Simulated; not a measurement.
# Pr3Ga3Mg3, a composed functional: a self-consistent calculation at fixed positions

Program: an electronic-structure code (development build), plane waves with its own PAW datasets. The cell is strained, with displaced atoms. It was generated, and needn't be a real material.

## Input

Lengths are in Å, energies in eV and positions fractional. Keys for the starting density, mixing and convergence are left out.

```yaml
crystal:
  lattice:
    - [3.774528, 6.682423, 0.040693]
    - [-3.886032, 6.7468, -0.057557]
    - [0.059523, -0.005899, 4.646578]
  atoms:
    - { symbol: Pr, position: [0.405054, 0.554075, 0.975259] }
    - { symbol: Pr, position: [0.588176, 0.976652, 0.069119] }
    - { symbol: Pr, position: [0.964771, 0.449045, 0.971839] }
    - { symbol: Ga, position: [0.011019, 0.013391, 0.071338] }
    - { symbol: Ga, position: [0.347842, 0.322884, 0.550085] }
    - { symbol: Ga, position: [0.642482, 0.666421, 0.503142] }
    - { symbol: Mg, position: [0.747638, 0.280937, 0.561959] }
    - { symbol: Mg, position: [0.217707, 0.986079, 0.455036] }
    - { symbol: Mg, position: [0.966565, 0.737702, 0.569232] }
kpoints:
  mp_grid: { grid: [3, 3, 4], shift: [0.5, 0.5, 0.0] }
magnetization:
  spin_polarized: false
scf:
  occupations: { method: fermi_dirac }
  lower_state_search: "off"
hamiltonian:
  pseudopotentials: { kind: paw }
  xc:
    exchange: { pbe: { weight: 1.0, kappa: 0.887, mu: 0.1497 } }
    correlation: pbe
basis:
  ecutwfc: 420
```

## Result

- Free energy: -37576.4184 eV per cell, -4175.1576 eV per atom (its zero depends on the PAW datasets)
- Energy extrapolated to zero smearing: -37575.6577 eV per cell
- Valence electrons: 108
- k-points at the start of the run: 19
- Spin: not polarised

Electrons near each atom are the smooth valence density's integral over a sphere (radii in Å: Pr 1.40, Ga 1.40, Mg 1.40). The spheres may overlap, only waves up to 11 Å⁻¹ are summed, and the values aren't ionic charges.

| Atom | Electrons |
|---|---|
| Pr 1 | 10.38 |
| Pr 2 | 10.34 |
| Pr 3 | 10.40 |
| Ga 4 | 11.95 |
| Ga 5 | 11.96 |
| Ga 6 | 12.04 |
| Mg 7 | 8.96 |
| Mg 8 | 8.97 |
| Mg 9 | 8.90 |

Long-wave Fourier components of the smooth valence density, as its integral over the cell times exp(-iG·r), in electrons:

| h k l | d, Å | Re | Im |
|---|---|---|---|
| 1 1 0 | 6.714 | 2.10 | -2.67 |
| 0 1 0 | 6.700 | -2.48 | 1.32 |
| 1 0 0 | 6.605 | 0.65 | 2.78 |
| 0 0 1 | 4.645 | -9.62 | 2.50 |
| 1 2 0 | 3.893 | 13.4 | -9.64 |
| 0 1 -1 | 3.860 | 3.28 | 14.2 |
| 1 0 1 | 3.838 | 6.57 | -1.67 |
| 2 1 0 | 3.837 | 14.8 | -6.33 |
| 1 -1 0 | 3.829 | 16.3 | -5.61 |
| 1 1 -1 | 3.824 | 11.3 | 3.81 |
| 1 1 1 | 3.816 | -1.58 | 0.28 |
| 0 1 1 | 3.776 | 8.55 | -14.7 |
| 1 0 -1 | 3.763 | 9.94 | -0.30 |
| 2 2 0 | 3.357 | 4.29 | -11.1 |

This state isn't known to be the ground state.
